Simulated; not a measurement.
# TlS2Cr, a composed functional: a self-consistent calculation at fixed positions

Program: an electronic-structure code (development build), plane waves with its own PAW datasets. The cell is strained, with displaced atoms. It was generated, and needn't be a real material.

## Input

Lengths are in Å, energies in eV and positions fractional. Keys for the starting density, mixing and convergence are left out.

```yaml
crystal:
  lattice:
    - [3.570281, -0.006963, -0.00755]
    - [-1.791171, 3.096616, 0.031792]
    - [-1.802743, 1.101334, 7.093365]
  atoms:
    - { symbol: Tl, position: [0.166672, 0.854252, 0.498702] }
    - { symbol: S, position: [0.393619, 0.605305, 0.168518] }
    - { symbol: Cr, position: [0.00378, 0.002698, 0.001432], spin: 3.0 }
    - { symbol: S, position: [0.60567, 0.384555, 0.830521] }
kpoints:
  mp_grid: { grid: [4, 4, 2], shift: [0, 0, 0] }
magnetization:
  spin_polarized: true
scf:
  occupations: { method: fermi_dirac, width: 0.018 }
hamiltonian:
  pseudopotentials: { kind: paw }
  xc:
    exchange: pbe
    correlation: pbe
    exx: { coeff: 0.374, omega: 0.189 }
basis:
  ecutwfc: 420
```

## Result

The hybrid ran on the mesh above. Its free energy and density were then corrected to a 6×6×3 mesh, by adding the change that a PBE run showed between the two meshes.

- Free energy: -16634.7594 eV per cell, -4158.6899 eV per atom (its zero depends on the PAW datasets)
- Valence electrons: 39
- k-points at the start of the run: 20
- Spin: collinear
- Total spin moment of the cell: about 3.0 μB

Electrons near each atom are the smooth valence density's integral over a sphere (radii in Å: Tl 1.40, S 1.32, Cr 1.40). The spheres may overlap, only waves up to 11 Å⁻¹ are summed, and the values aren't ionic charges. The spin moments are the program's own, from other spheres that don't overlap.

| Atom | Electrons | Spin moment, μB |
|---|---|---|
| Tl 1 | 11.19 | -0.01 |
| S 2 | 5.52 | -0.09 |
| Cr 3 | 13.45 | 2.86 |
| S 4 | 5.51 | -0.08 |

Long-wave Fourier components of the smooth valence density, as its integral over the cell times exp(-iG·r), in electrons:

| h k l | d, Å | Re | Im |
|---|---|---|---|
| 0 0 1 | 7.079 | 6.57 | -0.18 |
| 0 0 2 | 3.540 | 14.7 | -0.08 |
| 1 -1 -1 | 3.071 | 8.02 | 6.72 |
| 1 0 0 | 3.057 | 8.58 | -6.39 |
| 0 1 0 | 3.052 | 9.44 | 5.33 |
| 0 1 1 | 2.984 | 6.12 | -5.73 |
| 1 -1 0 | 2.963 | 7.73 | -6.45 |
| 1 0 -1 | 2.960 | 6.70 | 5.84 |
| 1 -1 -2 | 2.691 | 2.12 | -5.41 |
| 1 0 1 | 2.675 | 1.57 | 4.97 |
| 0 1 -1 | 2.651 | 0.94 | -4.96 |
| 0 1 2 | 2.522 | 15.0 | 4.39 |
| 1 0 -2 | 2.491 | 14.1 | -4.92 |
| 1 -1 1 | 2.487 | 13.6 | 4.93 |

This state isn't known to be the ground state.
